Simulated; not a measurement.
# O2NaNi, PBE0: a self-consistent calculation at fixed positions

Program: an electronic-structure code (development build), plane waves with its own PAW datasets. The cell is a crystal's, with a point defect. It was generated, and needn't be a real material.

## Input

Lengths are in Å, energies in eV and positions fractional. Keys for the starting density, mixing and convergence are left out.

```yaml
crystal:
  lattice:
    - [2.737063, 0.003557, -0.00129]
    - [1.374964, 5.221734, 0.02154]
    - [1.365523, -0.018192, 3.159147]
  atoms:
    - { symbol: O, position: [0.427719, 0.235058, 0.91736] }
    - { symbol: O, position: [0.573556, 0.771875, 0.078013] }
    - { symbol: Na, position: [0.018706, 0.488504, 0.493297] }
    - { symbol: Ni, position: [0.017113, 0.984544, 0.99643], spin: 2.0 }
kpoints:
  mp_grid: { grid: [7, 4, 6], shift: [0, 0, 0] }
magnetization:
  spin_polarized: true
scf:
  occupations: { method: fermi_dirac }
hamiltonian:
  pseudopotentials: { kind: paw }
  xc: pbe0
basis:
  ecutwfc: 420
```

## Result

- Free energy: -8458.8733 eV per cell, -2114.7183 eV per atom (its zero depends on the PAW datasets)
- Energy extrapolated to zero smearing: -8458.8733 eV per cell
- Valence electrons: 39
- k-points at the start of the run: 86
- Spin: collinear
- Total spin moment of the cell: about 1.0 μB

Electrons near each atom are the smooth valence density's integral over a sphere (radii in Å: O 0.95, Na 1.40, Ni 1.38). The spheres may overlap, only waves up to 11 Å⁻¹ are summed, and the values aren't ionic charges. The spin moments are the program's own, from other spheres that don't overlap.

| Atom | Electrons | Spin moment, μB |
|---|---|---|
| O 1 | 5.67 | 0.00 |
| O 2 | 5.76 | 0.07 |
| Na 3 | 8.49 | 0.00 |
| Ni 4 | 18.60 | 0.87 |

Long-wave Fourier components of the smooth valence density, as its integral over the cell times exp(-iG·r), in electrons:

| h k l | d, Å | Re | Im |
|---|---|---|---|
| 0 1 0 | 5.220 | 9.30 | 0.91 |
| 0 0 1 | 3.160 | 15.0 | 0.13 |
| 0 1 -1 | 2.706 | 15.8 | 1.26 |
| 0 1 1 | 2.701 | 23.7 | 2.22 |
| 0 2 0 | 2.610 | 10.5 | 3.67 |
| 1 1 0 | 2.445 | 1.76 | 0.24 |
| 1 1 1 | 2.442 | 11.3 | 0.18 |
| 1 0 0 | 2.441 | 11.1 | -1.98 |
| 1 0 1 | 2.440 | 1.53 | -0.61 |
| 1 2 0 | 2.040 | 20.8 | 0.83 |
| 1 2 1 | 2.037 | 7.39 | 0.69 |
| 1 -1 1 | 2.034 | 20.5 | -2.58 |
| 1 -1 0 | 2.034 | 7.19 | -1.09 |
| 0 2 -1 | 2.014 | -0.80 | 1.60 |

This state isn't known to be the ground state.
